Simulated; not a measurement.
# SbAg2Na3O6, LDA: a self-consistent calculation at fixed positions

Program: an electronic-structure code (development build), plane waves with its own PAW datasets. The cell is a known structure type with other elements put in, at an estimated volume. It was generated, and needn't be a real material.

## Input

Lengths are in Å, energies in eV and positions fractional. Keys for the starting density, mixing and convergence are left out.

```yaml
crystal:
  lattice:
    - [2.791134, 4.821853, 0.0]
    - [2.791134, -4.821853, 0.0]
    - [1.889176, 0.0, -5.491119]
  atoms:
    - { symbol: Sb, position: [0.0, 0.0, 0.0] }
    - { symbol: Ag, position: [0.6664, 0.3336, 0.0] }
    - { symbol: Ag, position: [0.3336, 0.6664, 0.0] }
    - { symbol: Na, position: [0.5, 0.5, 0.5] }
    - { symbol: Na, position: [0.8328, 0.1672, 0.5] }
    - { symbol: Na, position: [0.1672, 0.8328, 0.5] }
    - { symbol: O, position: [0.6316, 0.943, 0.2094] }
    - { symbol: O, position: [0.057, 0.3684, 0.7906] }
    - { symbol: O, position: [0.3684, 0.057, 0.7906] }
    - { symbol: O, position: [0.943, 0.6316, 0.2094] }
    - { symbol: O, position: [0.7579, 0.7579, 0.8039] }
    - { symbol: O, position: [0.2421, 0.2421, 0.1961] }
kpoints:
  mp_grid: { grid: [4, 4, 4], shift: [0.5, 0.5, 0.5] }
magnetization:
  spin_polarized: false
scf:
  occupations: { method: fermi_dirac, width: 0.0914 }
  lower_state_search: "off"
hamiltonian:
  pseudopotentials: { kind: paw }
  xc: lda
basis:
  ecutwfc: 420
```

## Result

- Free energy: -28981.3060 eV per cell, -2415.1088 eV per atom (its zero depends on the PAW datasets)
- Energy extrapolated to zero smearing: -28981.1860 eV per cell
- Valence electrons: 116
- k-points at the start of the run: 20
- Spin: not polarised

Electrons near each atom are the smooth valence density's integral over a sphere (radii in Å: Sb 1.40, Ag 1.40, Na 1.40, O 0.95). The spheres may overlap, only waves up to 11 Å⁻¹ are summed, and the values aren't ionic charges.

| Atom | Electrons |
|---|---|
| Sb 1 | 13.73 |
| Ag 2 | 18.19 |
| Ag 3 | 18.19 |
| Na 4 | 8.39 |
| Na 5 | 8.43 |
| Na 6 | 8.43 |
| O 7 | 5.61 |
| O 8 | 5.61 |
| O 9 | 5.61 |
| O 10 | 5.61 |
| O 11 | 5.63 |
| O 12 | 5.63 |

Long-wave Fourier components of the smooth valence density, as its integral over the cell times exp(-iG·r), in electrons:

| h k l | d, Å | Re | Im |
|---|---|---|---|
| 0 0 1 | 5.491 | 30.7 | 0.00 |
| 1 -1 0 | 4.822 | -1.64 | 0.00 |
| 0 1 0 | 4.630 | -1.05 | 0.00 |
| 1 0 0 | 4.630 | -1.05 | 0.00 |
| 0 1 1 | 4.175 | -2.28 | 0.00 |
| 1 0 1 | 4.175 | -2.28 | 0.00 |
| 1 -1 1 | 3.623 | -2.63 | 0.00 |
| 1 -1 -1 | 3.623 | -2.63 | 0.00 |
| 0 1 -1 | 3.127 | -4.29 | 0.00 |
| 1 0 -1 | 3.127 | -4.29 | 0.00 |
| 1 1 1 | 2.754 | 12.4 | 0.00 |
| 0 0 2 | 2.746 | 29.5 | 0.00 |
| 1 -2 0 | 2.745 | 9.04 | 0.00 |
| 2 -1 0 | 2.745 | 9.04 | 0.00 |

This state isn't known to be the ground state.
